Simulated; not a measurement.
# SrZrO3, a composed functional: a self-consistent calculation at fixed positions

Program: an electronic-structure code (development build), plane waves with its own PAW datasets. The cell is disordered. It was generated, and needn't be a real material.

## Input

Lengths are in Å, energies in eV and positions fractional. Keys for the starting density, mixing and convergence are left out.

```yaml
crystal:
  lattice:
    - [4.309268, 0.28806, 0.114706]
    - [-1.328931, 3.943415, 0.273846]
    - [-0.434305, -0.227676, 4.165444]
  atoms:
    - { symbol: Sr, position: [0.644692, 0.12525, 0.34166] }
    - { symbol: Zr, position: [0.24578, 0.468582, 0.863645] }
    - { symbol: O, position: [0.105726, 0.751355, 0.2792] }
    - { symbol: O, position: [0.210996, 0.392606, 0.365647] }
    - { symbol: O, position: [0.946316, 0.823857, 0.684962] }
kpoints:
  mp_grid: { grid: [4, 5, 4], shift: [0.0, 0.0, 0.0] }
magnetization:
  spin_polarized: false
scf:
  occupations: { method: fermi_dirac }
  lower_state_search: "off"
hamiltonian:
  pseudopotentials: { kind: paw }
  xc: { exchange: r2scan, correlation: pbesol }
basis:
  ecutwfc: 500
```

## Result

- Free energy: -9470.9525 eV per cell, -1894.1905 eV per atom (its zero depends on the PAW datasets)
- Energy extrapolated to zero smearing: -9470.8894 eV per cell
- Valence electrons: 40
- k-points at the start of the run: 42
- Spin: not polarised

Electrons near each atom are the smooth valence density's integral over a sphere (radii in Å: Sr 1.40, Zr 1.40, O 0.95). The spheres may overlap, only waves up to 11 Å⁻¹ are summed, and the values aren't ionic charges.

| Atom | Electrons |
|---|---|
| Sr 1 | 8.23 |
| Zr 2 | 10.00 |
| O 3 | 5.58 |
| O 4 | 5.79 |
| O 5 | 5.56 |

Long-wave Fourier components of the smooth valence density, as the integral over the cell of the density times exp(-iG·r), in electrons:

| h k l | d, Å | Re | Im |
|---|---|---|---|
| 0 0 1 | 4.179 | -4.75 | -3.48 |
| 1 0 0 | 4.169 | 6.66 | -9.26 |
| 0 1 0 | 4.033 | -4.65 | 0.64 |
| 1 -1 0 | 3.348 | -1.55 | 4.21 |
| 1 0 -1 | 3.062 | -1.51 | -5.40 |
| 0 1 1 | 2.943 | -7.23 | -2.04 |
| 0 1 -1 | 2.863 | -0.65 | 3.04 |
| 1 0 1 | 2.852 | -1.40 | -0.75 |
| 1 -1 -1 | 2.721 | 2.01 | -5.75 |
| 1 1 0 | 2.592 | -0.85 | 18.2 |
| 1 -1 1 | 2.517 | -0.42 | 9.35 |
| 1 1 -1 | 2.230 | -0.02 | -1.64 |
| 1 1 1 | 2.177 | 1.07 | -2.72 |
| 0 0 2 | 2.090 | -7.09 | 7.88 |

This state isn't known to be the ground state.
